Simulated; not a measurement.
# Cu3NbS4, LC-ωPBE: a self-consistent calculation at fixed positions

Program: an electronic-structure code (development build), plane waves with its own PAW datasets. The cell is strained, with displaced atoms. It was generated, and needn't be a real material.

## Input

Lengths are in Å, energies in eV and positions fractional. Keys for the starting density, mixing and convergence are left out.

```yaml
crystal:
  lattice:
    - [5.453161, -0.055411, -0.005519]
    - [-0.055411, 5.523382, 0.063663]
    - [-0.005519, 0.063663, 5.521381]
  atoms:
    - { symbol: Cu, position: [0.485537, 0.005726, 0.981537] }
    - { symbol: Cu, position: [0.001116, 0.506873, 0.986958] }
    - { symbol: Cu, position: [0.007531, 0.983501, 0.512088] }
    - { symbol: Nb, position: [0.986207, 0.989812, 0.00201] }
    - { symbol: S, position: [0.26164, 0.259906, 0.240109] }
    - { symbol: S, position: [0.252249, 0.768691, 0.75691] }
    - { symbol: S, position: [0.763961, 0.748672, 0.251285] }
    - { symbol: S, position: [0.754779, 0.268989, 0.766206] }
kpoints:
  mp_grid: { grid: [2, 2, 2], shift: [0, 0, 0] }
magnetization:
  spin_polarized: false
scf:
  occupations: { method: gaussian, width: 0.0235 }
hamiltonian:
  pseudopotentials: { kind: paw }
  xc: lc_wpbe
basis:
  ecutwfc: 420
```

## Result

The hybrid ran on the mesh above. Its free energy and density were then corrected to a 4×3×3 mesh, by adding the change that a PBE run showed between the two meshes.

- Free energy: -28046.1396 eV per cell, -3505.7675 eV per atom (its zero depends on the PAW datasets)
- Valence electrons: 94
- k-points at the start of the run: 8
- Spin: not polarised

Electrons near each atom are the smooth valence density's integral over a sphere (radii in Å: Cu 1.40, Nb 1.40, S 1.32). The spheres may overlap, only waves up to 11 Å⁻¹ are summed, and the values aren't ionic charges.

| Atom | Electrons |
|---|---|
| Cu 1 | 18.81 |
| Cu 2 | 18.83 |
| Cu 3 | 18.69 |
| Nb 4 | 11.50 |
| S 5 | 5.34 |
| S 6 | 5.55 |
| S 7 | 5.50 |
| S 8 | 5.45 |

Long-wave Fourier components of the smooth valence density, as the integral over the cell of the density times exp(-iG·r), in electrons:

| h k l | d, Å | Re | Im |
|---|---|---|---|
| 0 1 0 | 5.521 | 27.2 | 2.52 |
| 0 0 1 | 5.520 | 28.4 | 4.59 |
| 1 0 0 | 5.452 | 27.7 | -1.69 |
| 0 1 1 | 3.950 | -7.66 | 0.46 |
| 1 -1 0 | 3.919 | -7.62 | -5.98 |
| 1 0 -1 | 3.882 | -7.71 | -0.69 |
| 1 0 1 | 3.876 | -7.20 | 0.48 |
| 0 1 -1 | 3.860 | -7.49 | -3.35 |
| 1 1 0 | 3.841 | -7.73 | 1.87 |
| 1 -1 -1 | 3.223 | -38.3 | 13.5 |
| 1 1 1 | 3.175 | -35.9 | 9.59 |
| 1 -1 1 | 3.170 | -36.8 | -13.4 |
| 1 1 -1 | 3.131 | -38.5 | -9.14 |
| 0 2 0 | 2.761 | 38.8 | 2.77 |

This state isn't known to be the ground state.
